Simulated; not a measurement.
# Lu2H4, r2SCAN: a self-consistent calculation at fixed positions

Program: an electronic-structure code (development build), plane waves with its own PAW datasets. The cell is strained, with displaced atoms. It was generated, and needn't be a real material.

## Input

Lengths are in Å, energies in eV and positions fractional. Keys for the starting density, mixing and convergence are left out.

```yaml
crystal:
  lattice:
    - [-5.057154, 2.458675, 2.541273]
    - [2.524133, -0.026426, 2.558812]
    - [2.5195, 2.462315, -0.021793]
  atoms:
    - { symbol: Lu, position: [0.023233, 0.020162, 0.004634] }
    - { symbol: Lu, position: [0.51222, 0.51755, 0.602519] }
    - { symbol: H, position: [0.128121, 0.366829, 0.363828] }
    - { symbol: H, position: [0.641792, 0.83786, 0.01066] }
    - { symbol: H, position: [0.364917, 0.106378, 0.21404] }
    - { symbol: H, position: [0.846117, 0.762275, 0.556031] }
kpoints:
  mp_grid: { grid: [3, 6, 6], shift: [0.0, 0.0, 0.0] }
magnetization:
  spin_polarized: false
scf:
  occupations: { method: tetrahedron }
  lower_state_search: "off"
hamiltonian:
  pseudopotentials: { kind: paw }
  xc: r2scan
basis:
  ecutwfc: 500
```

## Result

- Free energy: -29554.9967 eV per cell, -4925.8328 eV per atom (its zero depends on the PAW datasets)
- Valence electrons: 54
- k-points at the start of the run: 56
- Spin: not polarised

Electrons near each atom are the smooth valence density's integral over a sphere (radii in Å: Lu 1.40, H 0.66). The spheres may overlap, only waves up to 11 Å⁻¹ are summed, and the values aren't ionic charges.

| Atom | Electrons |
|---|---|
| Lu 1 | 22.97 |
| Lu 2 | 22.95 |
| H 3 | 0.72 |
| H 4 | 0.71 |
| H 5 | 0.73 |
| H 6 | 0.71 |

Long-wave Fourier components of the smooth valence density, as its integral over the cell times exp(-iG·r), in electrons:

| h k l | d, Å | Re | Im |
|---|---|---|---|
| 1 0 0 | 5.791 | -0.19 | -1.42 |
| 0 1 0 | 3.087 | 0.52 | 0.14 |
| 1 -1 -1 | 3.034 | 3.40 | -10.5 |
| 0 0 1 | 3.002 | 3.17 | 8.78 |
| 1 -1 0 | 2.926 | 34.7 | 0.56 |
| 1 0 -1 | 2.918 | 30.8 | 7.04 |
| 2 0 0 | 2.895 | 32.1 | -7.43 |
| 0 1 1 | 2.885 | 28.4 | -14.1 |
| 1 1 0 | 2.560 | 27.8 | -6.91 |
| 2 -1 -1 | 2.525 | 25.7 | 5.63 |
| 1 0 1 | 2.468 | 24.1 | -12.2 |
| 2 0 -1 | 2.335 | 1.42 | -11.2 |
| 2 -1 0 | 2.304 | -0.16 | -0.86 |
| 1 1 1 | 2.286 | 3.79 | 6.71 |

This state isn't known to be the ground state.
